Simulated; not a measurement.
# OC2F6, PBE: a self-consistent calculation at fixed positions

Program: an electronic-structure code (development build), plane waves with its own PAW datasets. The system is an isolated atom, molecule or cluster in a periodic box.

## Input

Lengths are in Å, energies in eV and positions fractional. Keys for the starting density, mixing and convergence are left out.

```yaml
crystal:
  lattice:
    - [11.426628, 0.0, 0.0]
    - [0.0, 11.628174, 0.0]
    - [0.0, 0.0, 11.306085]
  atoms:
    - { symbol: O, position: [0.428683855, 0.47412851, 0.377257629] }
    - { symbol: C, position: [0.437987272, 0.522455461, 0.490657975] }
    - { symbol: C, position: [0.562612925, 0.52886293, 0.531192474] }
    - { symbol: F, position: [0.453771173, 0.366807963, 0.381977198] }
    - { symbol: F, position: [0.392494007, 0.633192037, 0.48582239] }
    - { symbol: F, position: [0.373277835, 0.470849928, 0.575625776] }
    - { symbol: F, position: [0.615157003, 0.419609029, 0.550133497] }
    - { symbol: F, position: [0.570402913, 0.59697633, 0.622742371] }
    - { symbol: F, position: [0.626722165, 0.579084242, 0.445209139] }
kpoints:
  mp_grid: { grid: [1, 1, 1], shift: [0.0, 0.0, 0.0] }
magnetization:
  spin_polarized: false
scf:
  occupations: { method: fixed }
  lower_state_search: "off"
hamiltonian:
  pseudopotentials: { kind: paw }
  xc: pbe
basis:
  ecutwfc: 420
```

## Result

- Free energy: -5911.1528 eV per cell, -656.7948 eV per atom (its zero depends on the PAW datasets)
- Valence electrons: 56
- k-points at the start of the run: 1
- Spin: not polarised

Electrons near each atom are the smooth valence density's integral over a sphere (radii in Å: O 0.95, C 1.06, F 0.96). The spheres may overlap, only waves up to 11 Å⁻¹ are summed, and the values aren't ionic charges.

| Atom | Electrons |
|---|---|
| O 1 | 6.10 |
| C 2 | 5.43 |
| C 3 | 5.66 |
| F 4 | 6.93 |
| F 5 | 6.79 |
| F 6 | 6.84 |
| F 7 | 6.76 |
| F 8 | 6.89 |
| F 9 | 6.85 |

Long-wave Fourier components of the smooth valence density, as its integral over the cell times exp(-iG·r), in electrons:

| h k l | d, Å | Re | Im |
|---|---|---|---|
| 0 1 0 | 11.628 | -46.9 | 2.90 |
| 1 0 0 | 11.427 | -45.1 | -1.28 |
| 0 0 1 | 11.306 | -47.5 | -1.07 |
| 1 1 0 | 8.150 | 36.2 | -1.02 |
| 1 -1 0 | 8.150 | 39.0 | 2.55 |
| 0 1 1 | 8.106 | 36.2 | -3.18 |
| 0 1 -1 | 8.106 | 43.5 | -3.56 |
| 1 0 1 | 8.037 | 34.6 | 2.40 |
| 1 0 -1 | 8.037 | 41.2 | -0.76 |
| 1 1 1 | 6.611 | -25.1 | 2.01 |
| 1 1 -1 | 6.611 | -37.7 | 1.90 |
| 1 -1 1 | 6.611 | -33.6 | -4.11 |
| 1 -1 -1 | 6.611 | -30.4 | -1.06 |
| 0 2 0 | 5.814 | 25.2 | -4.06 |

This state isn't known to be the ground state.
